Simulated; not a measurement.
# Sr2Ni2O4, r2SCAN: a self-consistent calculation at fixed positions

Program: an electronic-structure code (development build), plane waves with its own PAW datasets. The cell is strained, with displaced atoms. It was generated, and needn't be a real material.

## Input

Lengths are in Å, energies in eV and positions fractional. Keys for the starting density, mixing and convergence are left out.

```yaml
crystal:
  lattice:
    - [3.635759, -0.005667, 0.000404]
    - [1.830827, -8.275566, -0.013797]
    - [-0.000441, -0.006699, -3.947599]
  atoms:
    - { symbol: Sr, position: [0.330715, 0.341112, 0.743795] }
    - { symbol: Sr, position: [0.659475, 0.6577, 0.248306] }
    - { symbol: Ni, position: [0.061215, 0.878283, 0.749374] }
    - { symbol: Ni, position: [0.93805, 0.119312, 0.264068] }
    - { symbol: O, position: [0.952719, 0.108227, 0.752088] }
    - { symbol: O, position: [0.048837, 0.888181, 0.244422] }
    - { symbol: O, position: [0.182188, 0.642497, 0.746597] }
    - { symbol: O, position: [0.813023, 0.361588, 0.251187] }
kpoints:
  mp_grid: { grid: [5, 2, 5], shift: [0.0, 0.5, 0.5] }
magnetization:
  spin_polarized: false
scf:
  occupations: { method: fermi_dirac }
  lower_state_search: "off"
hamiltonian:
  pseudopotentials: { kind: paw }
  xc: r2scan
basis:
  ecutwfc: 500
```

## Result

- Free energy: -21080.4669 eV per cell, -2635.0584 eV per atom (its zero depends on the PAW datasets)
- Energy extrapolated to zero smearing: -21080.4169 eV per cell
- Valence electrons: 80
- k-points at the start of the run: 25
- Spin: not polarised

Electrons near each atom are the smooth valence density's integral over a sphere (radii in Å: Sr 1.40, Ni 1.38, O 0.95). The spheres may overlap, only waves up to 11 Å⁻¹ are summed, and the values aren't ionic charges.

| Atom | Electrons |
|---|---|
| Sr 1 | 8.09 |
| Sr 2 | 8.11 |
| Ni 3 | 17.98 |
| Ni 4 | 17.90 |
| O 5 | 5.69 |
| O 6 | 5.68 |
| O 7 | 5.65 |
| O 8 | 5.64 |

Long-wave Fourier components of the smooth valence density, as its integral over the cell times exp(-iG·r), in electrons:

| h k l | d, Å | Re | Im |
|---|---|---|---|
| 0 1 0 | 8.273 | 17.0 | 0.35 |
| 0 2 0 | 4.136 | -3.53 | 0.08 |
| 0 0 1 | 3.948 | -1.47 | 0.05 |
| 0 1 1 | 3.567 | -12.6 | 1.20 |
| 0 1 -1 | 3.558 | 11.4 | 0.98 |
| 1 1 0 | 3.553 | 35.6 | 0.15 |
| 1 0 0 | 3.549 | 34.4 | -0.09 |
| 1 2 0 | 3.040 | 16.2 | 0.73 |
| 1 -1 0 | 3.031 | 16.6 | -0.12 |
| 0 2 1 | 2.861 | -17.1 | 0.60 |
| 0 2 -1 | 2.851 | 17.1 | 1.56 |
| 0 3 0 | 2.758 | -4.99 | -0.72 |
| 1 1 1 | 2.642 | -21.4 | -0.09 |
| 1 1 -1 | 2.640 | 19.6 | 0.47 |

This state isn't known to be the ground state.
